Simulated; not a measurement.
# Ce2Au4In2, PBE: a self-consistent calculation at fixed positions

Program: an electronic-structure code (development build), plane waves with its own PAW datasets. The cell matches entry 1510379 of the Crystallography Open Database, at 0.983 times its volume per atom.

## Input

Lengths are in Å, energies in eV and positions fractional. Keys for the starting density, mixing and convergence are left out.

```yaml
crystal:
  lattice:
    - [3.52429608, 3.52429608, 7.04859216]
    - [-3.52429608, 3.52429608, 0.0]
    - [3.52429608, 3.52429608, 0.0]
  atoms:
    - { symbol: Ce, position: [0.0, 0.0, 0.0] }
    - { symbol: Ce, position: [0.5, 0.5, 0.0] }
    - { symbol: Au, position: [0.25, 0.0, 0.25] }
    - { symbol: Au, position: [0.75, 0.5, 0.25] }
    - { symbol: Au, position: [0.25, 0.5, 0.75] }
    - { symbol: Au, position: [0.75, 0.0, 0.75] }
    - { symbol: In, position: [0.0, 0.5, 0.5] }
    - { symbol: In, position: [0.5, 0.0, 0.5] }
kpoints:
  mp_grid: { grid: [3, 4, 5], shift: [0.0, 0.5, 0.5] }
magnetization:
  spin_polarized: true
scf:
  occupations: { method: cold, width: 0.0242 }
hamiltonian:
  pseudopotentials: { kind: paw }
  xc: pbe
basis:
  ecutwfc: 420
```

## Result

- Free energy: -76949.2658 eV per cell, -9618.6582 eV per atom (its zero depends on the PAW datasets)
- Energy extrapolated to zero smearing: -76949.2660 eV per cell
- Valence electrons: 126
- k-points at the start of the run: 16
- Spin: collinear
- Total spin moment of the cell: about -1.3 μB

Electrons near each atom are the smooth valence density's integral over a sphere (radii in Å: Ce 1.40, Au 1.40, In 1.40). The spheres may overlap, only waves up to 11 Å⁻¹ are summed, and the values aren't ionic charges. The spin moments are the program's own, from other spheres that don't overlap.

| Atom | Electrons | Spin moment, μB |
|---|---|---|
| Ce 1 | 9.37 | -0.57 |
| Ce 2 | 9.37 | -0.57 |
| Au 3 | 17.90 | 0.00 |
| Au 4 | 17.90 | 0.00 |
| Au 5 | 17.90 | 0.00 |
| Au 6 | 17.90 | 0.00 |
| In 7 | 11.45 | -0.01 |
| In 8 | 11.45 | -0.01 |

Long-wave Fourier components of the smooth valence density, as its integral over the cell times exp(-iG·r), in electrons:

| h k l | d, Å | Re | Im |
|---|---|---|---|
| 2 0 1 | 4.069 | -5.11 | 0.00 |
| 0 0 1 | 4.069 | -5.10 | 0.00 |
| 1 1 0 | 4.069 | -5.10 | 0.00 |
| 1 -1 0 | 4.069 | -5.10 | 0.00 |
| 1 1 1 | 3.524 | -24.4 | 0.00 |
| 1 -1 1 | 3.524 | -24.4 | 0.00 |
| 2 0 0 | 3.524 | -24.4 | 0.00 |
| 0 2 0 | 2.492 | 57.3 | 0.00 |
| 1 1 -1 | 2.492 | 57.3 | 0.00 |
| 1 -1 -1 | 2.492 | 57.3 | 0.00 |
| 2 0 2 | 2.492 | 57.3 | 0.00 |
| 3 1 1 | 2.492 | 57.3 | 0.00 |
| 3 -1 1 | 2.492 | 57.3 | 0.00 |
| 0 2 1 | 2.125 | -6.44 | 0.00 |

This state isn't known to be the ground state. An open f shell has many self-consistent states, and a run often ends in a higher one.
